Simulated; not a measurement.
# Br8Au8, a composed functional: a self-consistent calculation at fixed positions

Program: an electronic-structure code (development build), plane waves with its own PAW datasets. The cell is a slab in vacuum. It was generated, and needn't be a real material.

## Input

Lengths are in Å, energies in eV and positions fractional. Keys for the starting density, mixing and convergence are left out.

```yaml
crystal:
  lattice:
    - [11.866272, 0.0, 0.0]
    - [-0.09615, -4.237317, 0.0]
    - [0.0, 0.0, 24.92700743]
  atoms:
    - { symbol: Br, position: [0.12624, 0.280831, 0.47700657] }
    - { symbol: Br, position: [0.115894, 0.31982, 0.65900439] }
    - { symbol: Br, position: [0.641009, 0.184256, 0.47776498] }
    - { symbol: Br, position: [0.617495, 0.279093, 0.64987493] }
    - { symbol: Br, position: [0.328712, 0.793583, 0.39968795] }
    - { symbol: Br, position: [0.318514, 0.79012, 0.55767787] }
    - { symbol: Br, position: [0.85338, 0.72233, 0.38701519] }
    - { symbol: Br, position: [0.816492, 0.755752, 0.57395694] }
    - { symbol: Au, position: [0.998809, 0.986392, 0.43406397] }
    - { symbol: Au, position: [0.949065, 0.013244, 0.60042577] }
    - { symbol: Au, position: [0.494277, 0.994127, 0.34099561] }
    - { symbol: Au, position: [0.504078, 0.007087, 0.52282408] }
    - { symbol: Au, position: [0.006096, 0.499433, 0.34938712] }
    - { symbol: Au, position: [0.991929, 0.440961, 0.5289003] }
    - { symbol: Au, position: [0.486169, 0.518391, 0.43378744] }
    - { symbol: Au, position: [0.451347, 0.489337, 0.61053535] }
kpoints:
  mp_grid: { grid: [2, 4, 1], shift: [0.5, 0.5, 0.0] }
magnetization:
  spin_polarized: false
scf:
  occupations: { method: fermi_dirac, width: 0.0135 }
  lower_state_search: "off"
hamiltonian:
  pseudopotentials: { kind: paw }
  xc:
    exchange: { pbe: { weight: 1.0, kappa: 0.464, mu: 0.1686 } }
    correlation: lda
efield:
  axis: 3
  dipole_correction: true
basis:
  ecutwfc: 420
```

## Result

- Free energy: -127496.5713 eV per cell, -7968.5357 eV per atom (its zero depends on the PAW datasets)
- Energy extrapolated to zero smearing: -127496.5692 eV per cell
- Valence electrons: 208
- k-points at the start of the run: 4
- Spin: not polarised

Electrons near each atom are the smooth valence density's integral over a sphere (radii in Å: Br 1.40, Au 1.40). The spheres may overlap, only waves up to 11 Å⁻¹ are summed, and the values aren't ionic charges.

| Atom | Electrons |
|---|---|
| Br 1 | 6.67 |
| Br 2 | 5.92 |
| Br 3 | 6.55 |
| Br 4 | 6.06 |
| Br 5 | 6.14 |
| Br 6 | 6.15 |
| Br 7 | 6.36 |
| Br 8 | 6.80 |
| Au 9 | 18.09 |
| Au 10 | 18.25 |
| Au 11 | 17.62 |
| Au 12 | 18.12 |
| Au 13 | 17.81 |
| Au 14 | 18.05 |
| Au 15 | 17.79 |
| Au 16 | 17.82 |

Long-wave Fourier components of the smooth valence density, as its integral over the cell times exp(-iG·r), in electrons:

| h k l | d, Å | Re | Im |
|---|---|---|---|
| 0 0 1 | 24.927 | -167 | -10.5 |
| 0 0 2 | 12.463 | 74.9 | 8.45 |
| 1 0 0 | 11.863 | 1.16 | -1.27 |
| 1 0 1 | 10.712 | -4.02 | 0.57 |
| 1 0 -1 | 10.712 | 0.38 | 0.65 |
| 1 0 2 | 8.593 | 6.57 | 1.47 |
| 1 0 -2 | 8.593 | -1.49 | -0.29 |
| 0 0 3 | 8.309 | 8.36 | 5.46 |
| 1 0 3 | 6.806 | -5.97 | -1.82 |
| 1 0 -3 | 6.806 | 3.80 | 0.01 |
| 0 0 4 | 6.232 | -40.0 | -17.5 |
| 2 0 0 | 5.932 | 114 | 19.5 |
| 2 0 1 | 5.771 | -91.3 | -34.6 |
| 2 0 -1 | 5.771 | -90.8 | 0.65 |

This state isn't known to be the ground state.
